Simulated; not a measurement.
# FeKS2O8, PBE: a self-consistent calculation at fixed positions

Program: an electronic-structure code (development build), plane waves with its own PAW datasets. The cell is disordered. It was generated, and needn't be a real material.

## Input

Lengths are in Å, energies in eV and positions fractional. Keys for the starting density, mixing and convergence are left out.

```yaml
crystal:
  lattice:
    - [5.195493, 0.767348, -0.882088]
    - [-1.474368, 5.472971, -0.144691]
    - [-0.432944, 1.138771, 5.901644]
  atoms:
    - { symbol: Fe, position: [0.333634, 0.56779, 0.724453] }
    - { symbol: K, position: [0.885717, 0.675115, 0.132557] }
    - { symbol: S, position: [0.701762, 0.128613, 0.334292] }
    - { symbol: S, position: [0.266076, 0.198956, 0.07435] }
    - { symbol: O, position: [0.373542, 0.863935, 0.980313] }
    - { symbol: O, position: [0.410251, 0.472399, 0.307734] }
    - { symbol: O, position: [0.059387, 0.235046, 0.576971] }
    - { symbol: O, position: [0.630436, 0.161427, 0.947393] }
    - { symbol: O, position: [0.922885, 0.339621, 0.8195] }
    - { symbol: O, position: [0.741491, 0.589557, 0.591019] }
    - { symbol: O, position: [0.419825, 0.805116, 0.361054] }
    - { symbol: O, position: [0.175453, 0.957579, 0.484925] }
kpoints:
  mp_grid: { grid: [4, 3, 3], shift: [0.0, 0.0, 0.5] }
magnetization:
  spin_polarized: false
scf:
  occupations: { method: fermi_dirac }
  lower_state_search: "off"
hamiltonian:
  pseudopotentials: { kind: paw }
  xc: pbe
basis:
  ecutwfc: 420
```

## Result

- Free energy: -12330.0438 eV per cell, -1027.5036 eV per atom (its zero depends on the PAW datasets)
- Energy extrapolated to zero smearing: -12329.7820 eV per cell
- Valence electrons: 85
- k-points at the start of the run: 19
- Spin: not polarised

Electrons near each atom are the smooth valence density's integral over a sphere (radii in Å: Fe 1.40, K 1.40, S 1.32, O 0.95). The spheres may overlap, only waves up to 11 Å⁻¹ are summed, and the values aren't ionic charges.

| Atom | Electrons |
|---|---|
| Fe 1 | 14.72 |
| K 2 | 7.83 |
| S 3 | 4.78 |
| S 4 | 4.87 |
| O 5 | 5.28 |
| O 6 | 5.25 |
| O 7 | 5.24 |
| O 8 | 5.24 |
| O 9 | 5.24 |
| O 10 | 5.22 |
| O 11 | 5.24 |
| O 12 | 5.22 |

Long-wave Fourier components of the smooth valence density, as its integral over the cell times exp(-iG·r), in electrons:

| h k l | d, Å | Re | Im |
|---|---|---|---|
| 0 0 1 | 5.824 | -3.06 | 5.63 |
| 0 1 0 | 5.565 | -10.4 | 2.80 |
| 1 0 0 | 5.197 | -8.21 | -11.8 |
| 0 1 1 | 4.384 | 7.01 | -15.6 |
| 1 0 -1 | 4.304 | -8.45 | 1.98 |
| 1 -1 0 | 3.953 | -4.12 | 9.18 |
| 1 -1 -1 | 3.748 | 3.24 | -2.13 |
| 0 1 -1 | 3.740 | -0.24 | 9.37 |
| 1 1 0 | 3.660 | 8.18 | -7.22 |
| 1 0 1 | 3.557 | 3.21 | 7.44 |
| 1 1 -1 | 3.141 | -10.9 | 0.96 |
| 1 1 1 | 3.058 | -4.96 | 15.5 |
| 1 -1 1 | 2.939 | -22.4 | -7.72 |
| 0 0 2 | 2.912 | -1.70 | -0.98 |

This state isn't known to be the ground state.
